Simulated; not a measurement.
# TbNi2P2, a composed functional: a self-consistent calculation at fixed positions

Program: an electronic-structure code (development build), plane waves with its own PAW datasets. The cell is a known structure type with other elements put in, then strained and with its atoms displaced. It was generated, and needn't be a real material.

## Input

Lengths are in Å, energies in eV and positions fractional. Keys for the starting density, mixing and convergence are left out.

```yaml
crystal:
  lattice:
    - [0.067211, 3.996997, 0.045846]
    - [3.74497, 0.067211, 0.051662]
    - [1.843412, 1.976482, -4.535248]
  atoms:
    - { symbol: Tb, position: [0.982099, 0.989654, 0.971425] }
    - { symbol: Ni, position: [0.751612, 0.247582, 0.510451] }
    - { symbol: Ni, position: [0.280159, 0.756231, 0.488842] }
    - { symbol: P, position: [0.396468, 0.300593, 0.259043] }
    - { symbol: P, position: [0.682214, 0.586345, 0.74777] }
kpoints:
  mp_grid: { grid: [5, 5, 4], shift: [0.5, 0.0, 0.0] }
magnetization:
  spin_polarized: false
scf:
  occupations: { method: fermi_dirac }
  lower_state_search: standard
hamiltonian:
  pseudopotentials: { kind: paw }
  xc: { exchange: r2scan, correlation: pbesol }
basis:
  ecutwfc: 500
```

## Result

- Free energy: -23189.7271 eV per cell, -4637.9454 eV per atom (its zero depends on the PAW datasets)
- Energy extrapolated to zero smearing: -23189.6811 eV per cell
- Valence electrons: 65
- k-points at the start of the run: 51
- Spin: not polarised

Electrons near each atom are the smooth valence density's integral over a sphere (radii in Å: Tb 1.40, Ni 1.38, P 1.39). The spheres may overlap, only waves up to 11 Å⁻¹ are summed, and the values aren't ionic charges.

| Atom | Electrons |
|---|---|
| Tb 1 | 17.01 |
| Ni 2 | 18.43 |
| Ni 3 | 18.48 |
| P 4 | 5.47 |
| P 5 | 5.42 |

Long-wave Fourier components of the smooth valence density, as the integral over the cell of the density times exp(-iG·r), in electrons:

| h k l | d, Å | Re | Im |
|---|---|---|---|
| 0 0 1 | 4.582 | -17.2 | 2.61 |
| 1 0 0 | 3.693 | 7.49 | 2.61 |
| 1 0 1 | 3.631 | 9.59 | 4.83 |
| 0 1 0 | 3.498 | 10.9 | -0.22 |
| 0 1 1 | 3.432 | 10.3 | 1.92 |
| 1 1 1 | 2.779 | -13.0 | 7.01 |
| 1 -1 0 | 2.685 | -13.0 | 1.12 |
| 1 0 -1 | 2.454 | 15.2 | -1.42 |
| 1 1 0 | 2.415 | 32.9 | -1.11 |
| 1 0 2 | 2.400 | 10.8 | 3.80 |
| 0 1 -1 | 2.398 | 8.51 | -0.47 |
| 1 1 2 | 2.339 | 31.7 | 2.12 |
| 0 1 2 | 2.336 | 6.87 | 4.16 |
| 1 -1 1 | 2.321 | 32.3 | 0.14 |

This state isn't known to be the ground state. Spin polarisation was switched off, and a magnetic state may lie much lower.
